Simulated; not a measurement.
# F8Ag2Na2, a composed functional: a self-consistent calculation at fixed positions

Program: an electronic-structure code (development build), plane waves with its own PAW datasets. The cell is disordered. It was generated, and needn't be a real material.

## Input

Lengths are in Å, energies in eV and positions fractional. Keys for the starting density, mixing and convergence are left out.

```yaml
crystal:
  lattice:
    - [5.84347, -0.008779, 0.462031]
    - [-0.683016, 5.318637, -1.455228]
    - [-0.023387, 0.707954, 5.449512]
  atoms:
    - { symbol: F, position: [0.982779, 0.6324, 0.643551] }
    - { symbol: F, position: [0.89678, 0.144115, 0.4614] }
    - { symbol: F, position: [0.580572, 0.653838, 0.68224] }
    - { symbol: F, position: [0.592601, 0.067527, 0.695949] }
    - { symbol: F, position: [0.82628, 0.885455, 0.634266] }
    - { symbol: F, position: [0.961541, 0.043288, 0.133348] }
    - { symbol: F, position: [0.967368, 0.805218, 0.330352] }
    - { symbol: F, position: [0.276302, 0.684223, 0.74335] }
    - { symbol: Ag, position: [0.188872, 0.131095, 0.756149] }
    - { symbol: Ag, position: [0.547677, 0.957892, 0.253216] }
    - { symbol: Na, position: [0.756271, 0.438811, 0.00175] }
    - { symbol: Na, position: [0.237913, 0.436847, 0.29447] }
kpoints:
  mp_grid: { grid: [3, 4, 4], shift: [0.0, 0.0, 0.5] }
magnetization:
  spin_polarized: false
scf:
  occupations: { method: fermi_dirac, width: 0.014 }
  lower_state_search: "off"
hamiltonian:
  pseudopotentials: { kind: paw }
  xc: { exchange: pbe, correlation: none }
basis:
  ecutwfc: 420
```

## Result

- Free energy: -24376.1767 eV per cell, -2031.3481 eV per atom (its zero depends on the PAW datasets)
- Energy extrapolated to zero smearing: -24376.1748 eV per cell
- Valence electrons: 112
- k-points at the start of the run: 24
- Spin: not polarised

Electrons near each atom are the smooth valence density's integral over a sphere (radii in Å: F 0.96, Ag 1.40, Na 1.40). The spheres may overlap, only waves up to 11 Å⁻¹ are summed, and the values aren't ionic charges.

| Atom | Electrons |
|---|---|
| F 1 | 6.54 |
| F 2 | 6.62 |
| F 3 | 6.53 |
| F 4 | 6.59 |
| F 5 | 6.52 |
| F 6 | 6.60 |
| F 7 | 6.58 |
| F 8 | 6.51 |
| Ag 9 | 17.75 |
| Ag 10 | 17.71 |
| Na 11 | 8.14 |
| Na 12 | 8.16 |

Long-wave Fourier components of the smooth valence density, as the integral over the cell of the density times exp(-iG·r), in electrons:

| h k l | d, Å | Re | Im |
|---|---|---|---|
| 1 0 0 | 5.791 | 6.62 | 3.16 |
| 0 1 0 | 5.453 | 25.2 | 3.12 |
| 0 0 1 | 5.436 | -12.6 | 8.92 |
| 1 -1 0 | 4.271 | 5.50 | 11.2 |
| 0 1 -1 | 4.120 | -6.77 | -3.39 |
| 1 0 1 | 4.077 | 5.37 | 3.85 |
| 1 0 -1 | 3.859 | -14.2 | -4.69 |
| 1 1 0 | 3.725 | -11.4 | 1.41 |
| 0 1 1 | 3.627 | -5.51 | -13.0 |
| 1 -1 1 | 3.613 | 11.6 | 2.25 |
| 1 -1 -1 | 3.151 | -15.0 | -20.5 |
| 1 1 -1 | 3.149 | -9.48 | -18.1 |
| 1 1 1 | 3.002 | 19.4 | -11.4 |
| 2 0 0 | 2.896 | 1.46 | -8.65 |

This state isn't known to be the ground state.
